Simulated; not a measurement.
# Sc5S5, r2SCAN: a self-consistent calculation at fixed positions

Program: an electronic-structure code (development build), plane waves with its own PAW datasets. The cell is a slab in vacuum. It was generated, and needn't be a real material.

## Input

Lengths are in Å, energies in eV and positions fractional. Keys for the starting density, mixing and convergence are left out.

```yaml
crystal:
  lattice:
    - [3.615522, 0.0, 0.0]
    - [1.793658, -3.133606, 0.0]
    - [0.0, 0.0, 30.57514563]
  atoms:
    - { symbol: Sc, position: [0.583894, 0.586615, 0.27800358] }
    - { symbol: Sc, position: [0.906641, 0.907909, 0.37545509] }
    - { symbol: Sc, position: [0.225606, 0.24381, 0.4766655] }
    - { symbol: Sc, position: [0.571719, 0.552527, 0.574686] }
    - { symbol: Sc, position: [0.877754, 0.898272, 0.67335338] }
    - { symbol: S, position: [0.237848, 0.257795, 0.32639143] }
    - { symbol: S, position: [0.561505, 0.594201, 0.424837] }
    - { symbol: S, position: [0.89511, 0.898962, 0.52574325] }
    - { symbol: S, position: [0.226283, 0.223893, 0.62330901] }
    - { symbol: S, position: [0.544172, 0.544097, 0.72199642] }
kpoints:
  mp_grid: { grid: [6, 6, 1], shift: [0.5, 0.5, 0.0] }
magnetization:
  spin_polarized: false
scf:
  occupations: { method: cold, width: 0.0991 }
  lower_state_search: "off"
hamiltonian:
  pseudopotentials: { kind: paw }
  xc: r2scan
efield:
  axis: 3
  dipole_correction: true
basis:
  ecutwfc: 500
```

## Result

- Free energy: -15250.7077 eV per cell, -1525.0708 eV per atom (its zero depends on the PAW datasets)
- Energy extrapolated to zero smearing: -15250.7065 eV per cell
- Valence electrons: 85
- k-points at the start of the run: 18
- Spin: not polarised

Electrons near each atom are the smooth valence density's integral over a sphere (radii in Å: Sc 1.40, S 1.32). The spheres may overlap, only waves up to 11 Å⁻¹ are summed, and the values aren't ionic charges.

| Atom | Electrons |
|---|---|
| Sc 1 | 9.46 |
| Sc 2 | 9.72 |
| Sc 3 | 9.67 |
| Sc 4 | 9.74 |
| Sc 5 | 9.63 |
| S 6 | 5.62 |
| S 7 | 5.60 |
| S 8 | 5.63 |
| S 9 | 5.63 |
| S 10 | 5.31 |

Long-wave Fourier components of the smooth valence density, as its integral over the cell times exp(-iG·r), in electrons:

| h k l | d, Å | Re | Im |
|---|---|---|---|
| 0 0 1 | 30.575 | -54.4 | -2.42 |
| 0 0 2 | 15.288 | 0.68 | -0.08 |
| 0 0 3 | 10.192 | 18.0 | 3.02 |
| 0 0 4 | 7.644 | -0.96 | -0.94 |
| 0 0 5 | 6.115 | -10.6 | -2.20 |
| 0 0 6 | 5.096 | 1.40 | -0.06 |
| 0 0 7 | 4.368 | 6.77 | 4.23 |
| 0 0 8 | 3.822 | -0.85 | -0.67 |
| 0 0 9 | 3.397 | -5.79 | -11.0 |
| 1 0 0 | 3.138 | -2.76 | 5.71 |
| 0 1 0 | 3.134 | -3.17 | 4.78 |
| 1 1 0 | 3.126 | 4.18 | -1.11 |
| 1 0 1 | 3.122 | -2.11 | 0.97 |
| 1 0 -1 | 3.122 | 1.03 | -2.74 |

This state isn't known to be the ground state.
